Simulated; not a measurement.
# K4P4Zr2In2, r2SCAN: a self-consistent calculation at fixed positions

Program: an electronic-structure code (development build), plane waves with its own PAW datasets. The cell is a known structure type with other elements put in, then strained and with its atoms displaced. It was generated, and needn't be a real material.

## Input

Lengths are in Å, energies in eV and positions fractional. Keys for the starting density, mixing and convergence are left out.

```yaml
crystal:
  lattice:
    - [-0.027936, 0.068746, 6.641301]
    - [6.487428, 0.126975, -0.028027]
    - [3.399919, 7.411092, -3.257404]
  atoms:
    - { symbol: K, position: [0.822743, 0.420606, 0.647026] }
    - { symbol: K, position: [0.179717, 0.583984, 0.355883] }
    - { symbol: K, position: [0.684755, 0.060462, 0.362257] }
    - { symbol: K, position: [0.323227, 0.941536, 0.644398] }
    - { symbol: P, position: [0.591472, 0.61931, 0.195562] }
    - { symbol: P, position: [0.411006, 0.399957, 0.800529] }
    - { symbol: P, position: [0.899148, 0.811468, 0.803324] }
    - { symbol: P, position: [0.098919, 0.190448, 0.193461] }
    - { symbol: Zr, position: [0.254466, 0.996804, 0.999065] }
    - { symbol: Zr, position: [0.750321, 0.000184, 0.002533] }
    - { symbol: In, position: [0.755745, 0.506261, 0.995357] }
    - { symbol: In, position: [0.252823, 0.505316, 0.997397] }
kpoints:
  mp_grid: { grid: [3, 3, 3], shift: [0.5, 0.5, 0.5] }
magnetization:
  spin_polarized: false
scf:
  occupations: { method: fermi_dirac }
  lower_state_search: "off"
hamiltonian:
  pseudopotentials: { kind: paw }
  xc: r2scan
basis:
  ecutwfc: 500
```

## Result

- Free energy: -28823.9449 eV per cell, -2401.9954 eV per atom (its zero depends on the PAW datasets)
- Energy extrapolated to zero smearing: -28823.7920 eV per cell
- Valence electrons: 106
- k-points at the start of the run: 14
- Spin: not polarised

Electrons near each atom are the smooth valence density's integral over a sphere (radii in Å: K 1.40, P 1.39, Zr 1.40, In 1.40). The spheres may overlap, only waves up to 11 Å⁻¹ are summed, and the values aren't ionic charges.

| Atom | Electrons |
|---|---|
| K 1 | 7.87 |
| K 2 | 7.87 |
| K 3 | 7.87 |
| K 4 | 7.88 |
| P 5 | 4.48 |
| P 6 | 4.48 |
| P 7 | 4.53 |
| P 8 | 4.49 |
| Zr 9 | 9.95 |
| Zr 10 | 9.95 |
| In 11 | 11.65 |
| In 12 | 11.63 |

Long-wave Fourier components of the smooth valence density, as its integral over the cell times exp(-iG·r), in electrons:

| h k l | d, Å | Re | Im |
|---|---|---|---|
| 0 0 1 | 7.377 | 30.4 | 0.78 |
| 1 0 0 | 6.103 | -0.17 | 0.20 |
| 0 1 1 | 6.023 | -4.96 | 0.26 |
| 1 0 -1 | 6.008 | 0.41 | 0.13 |
| 0 1 0 | 5.852 | -4.78 | 1.46 |
| 1 -1 -1 | 4.660 | -1.32 | 0.08 |
| 1 1 0 | 4.618 | 0.19 | -0.13 |
| 0 1 2 | 3.994 | -3.22 | -0.46 |
| 1 0 1 | 3.992 | -0.37 | -0.38 |
| 1 1 1 | 3.991 | 8.82 | -0.61 |
| 1 -1 -2 | 3.964 | 7.68 | 0.40 |
| 1 -1 0 | 3.917 | -8.88 | 0.48 |
| 1 0 -2 | 3.913 | 0.25 | 0.00 |
| 0 1 -1 | 3.847 | -4.05 | 1.49 |

This state isn't known to be the ground state.
